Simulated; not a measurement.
# SeNa2, a composed functional: a self-consistent calculation at fixed positions

Program: an electronic-structure code (development build), plane waves with its own PAW datasets. The cell is a known structure type with other elements put in, at an estimated volume. It was generated, and needn't be a real material.

## Input

Lengths are in Å, energies in eV and positions fractional. Keys for the starting density, mixing and convergence are left out.

```yaml
crystal:
  lattice:
    - [0.0, 3.446112, 3.446112]
    - [3.446112, 0.0, 3.446112]
    - [3.446112, 3.446112, 0.0]
  atoms:
    - { symbol: Se, position: [0.0, 0.0, 0.0] }
    - { symbol: Na, position: [0.25, 0.25, 0.25] }
    - { symbol: Na, position: [0.75, 0.75, 0.75] }
kpoints:
  mp_grid: { grid: [3, 3, 3], shift: [0, 0, 0] }
magnetization:
  spin_polarized: false
scf:
  occupations: { method: fermi_dirac }
hamiltonian:
  pseudopotentials: { kind: paw }
  xc: { preset: r2scan0, exx: 0.11 }
basis:
  ecutwfc: 500
```

## Result

The hybrid ran on the mesh above. Its free energy and density were then corrected to a 5×5×5 mesh, by adding the change that an r2SCAN run showed between the two meshes.

- Free energy: -8458.6278 eV per cell, -2819.5426 eV per atom (its zero depends on the PAW datasets)
- Valence electrons: 34
- k-points at the start of the run: 4
- Spin: not polarised

Electrons near each atom are the smooth valence density's integral over a sphere (radii in Å: Se 1.40, Na 1.40). The spheres may overlap, only waves up to 11 Å⁻¹ are summed, and the values aren't ionic charges.

| Atom | Electrons |
|---|---|
| Se 1 | 15.06 |
| Na 2 | 8.24 |
| Na 3 | 8.24 |

Long-wave Fourier components of the smooth valence density, as its integral over the cell times exp(-iG·r), in electrons:

| h k l | d, Å | Re | Im |
|---|---|---|---|
| 0 0 1 | 3.979 | 12.9 | 0.00 |
| 0 1 0 | 3.979 | 12.9 | 0.00 |
| 1 0 0 | 3.979 | 12.9 | 0.00 |
| 1 1 1 | 3.979 | 12.9 | 0.00 |
| 0 1 1 | 3.446 | -2.08 | 0.00 |
| 1 0 1 | 3.446 | -2.08 | 0.00 |
| 1 1 0 | 3.446 | -2.08 | 0.00 |
| 0 1 -1 | 2.437 | 21.4 | 0.00 |
| 1 0 -1 | 2.437 | 21.4 | 0.00 |
| 1 1 2 | 2.437 | 21.4 | 0.00 |
| 1 2 1 | 2.437 | 21.4 | 0.00 |
| 1 -1 0 | 2.437 | 21.4 | 0.00 |
| 2 1 1 | 2.437 | 21.4 | 0.00 |
| 0 1 2 | 2.078 | 7.97 | 0.00 |

This state isn't known to be the ground state.
